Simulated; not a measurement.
# P6Sn2, Hartree-Fock: a self-consistent calculation at fixed positions

Program: an electronic-structure code (development build), plane waves with its own PAW datasets. The cell is a known structure type with other elements put in, at an estimated volume. It was generated, and needn't be a real material.

## Input

Lengths are in Å, energies in eV and positions fractional. Keys for the starting density, mixing and convergence are left out.

```yaml
crystal:
  lattice:
    - [4.529242, 3.588337, 0.0]
    - [4.529242, -3.588337, 0.0]
    - [2.229742, 0.0, -5.140313]
  atoms:
    - { symbol: P, position: [0.0105, 0.0105, 0.6906] }
    - { symbol: P, position: [0.9895, 0.9895, 0.3094] }
    - { symbol: Sn, position: [0.3382, 0.3382, 0.8523] }
    - { symbol: Sn, position: [0.6618, 0.6618, 0.1477] }
    - { symbol: P, position: [0.3964, 0.8844, 0.6795] }
    - { symbol: P, position: [0.1156, 0.6036, 0.3205] }
    - { symbol: P, position: [0.6036, 0.1156, 0.3205] }
    - { symbol: P, position: [0.8844, 0.3964, 0.6795] }
kpoints:
  mp_grid: { grid: [2, 2, 3], shift: [0, 0, 0] }
magnetization:
  spin_polarized: false
scf:
  occupations: { method: fermi_dirac }
hamiltonian:
  pseudopotentials: { kind: paw }
  xc: hf
basis:
  ecutwfc: 420
```

## Result

The hybrid ran on the mesh above. Its free energy and density were then corrected to a 4×4×4 mesh, by adding the change that a PBE run showed between the two meshes.

- Free energy: -16380.0849 eV per cell, -2047.5106 eV per atom (its zero depends on the PAW datasets)
- Valence electrons: 58
- k-points at the start of the run: 6
- Spin: not polarised

Electrons near each atom are the smooth valence density's integral over a sphere (radii in Å: P 1.39, Sn 1.40). The spheres may overlap, only waves up to 11 Å⁻¹ are summed, and the values aren't ionic charges.

| Atom | Electrons |
|---|---|
| P 1 | 4.93 |
| P 2 | 4.93 |
| Sn 3 | 11.87 |
| Sn 4 | 11.87 |
| P 5 | 4.79 |
| P 6 | 4.79 |
| P 7 | 4.79 |
| P 8 | 4.79 |

Long-wave Fourier components of the smooth valence density, as its integral over the cell times exp(-iG·r), in electrons:

| h k l | d, Å | Re | Im |
|---|---|---|---|
| 0 1 0 | 5.432 | -5.15 | 0.00 |
| 1 0 0 | 5.432 | -5.15 | 0.00 |
| 0 0 1 | 5.140 | 4.86 | 0.00 |
| 0 1 1 | 4.339 | 5.55 | 0.00 |
| 1 0 1 | 4.339 | 5.55 | 0.00 |
| 1 1 0 | 4.155 | -5.44 | 0.00 |
| 1 1 1 | 4.134 | -9.86 | 0.00 |
| 1 -1 0 | 3.588 | 13.4 | 0.00 |
| 0 1 -1 | 3.326 | -18.7 | 0.00 |
| 1 0 -1 | 3.326 | -18.7 | 0.00 |
| 1 -1 -1 | 2.942 | 11.2 | 0.00 |
| 1 -1 1 | 2.942 | 11.2 | 0.00 |
| 1 2 1 | 2.756 | 9.05 | 0.00 |
| 2 1 1 | 2.756 | 9.05 | 0.00 |

This state isn't known to be the ground state.
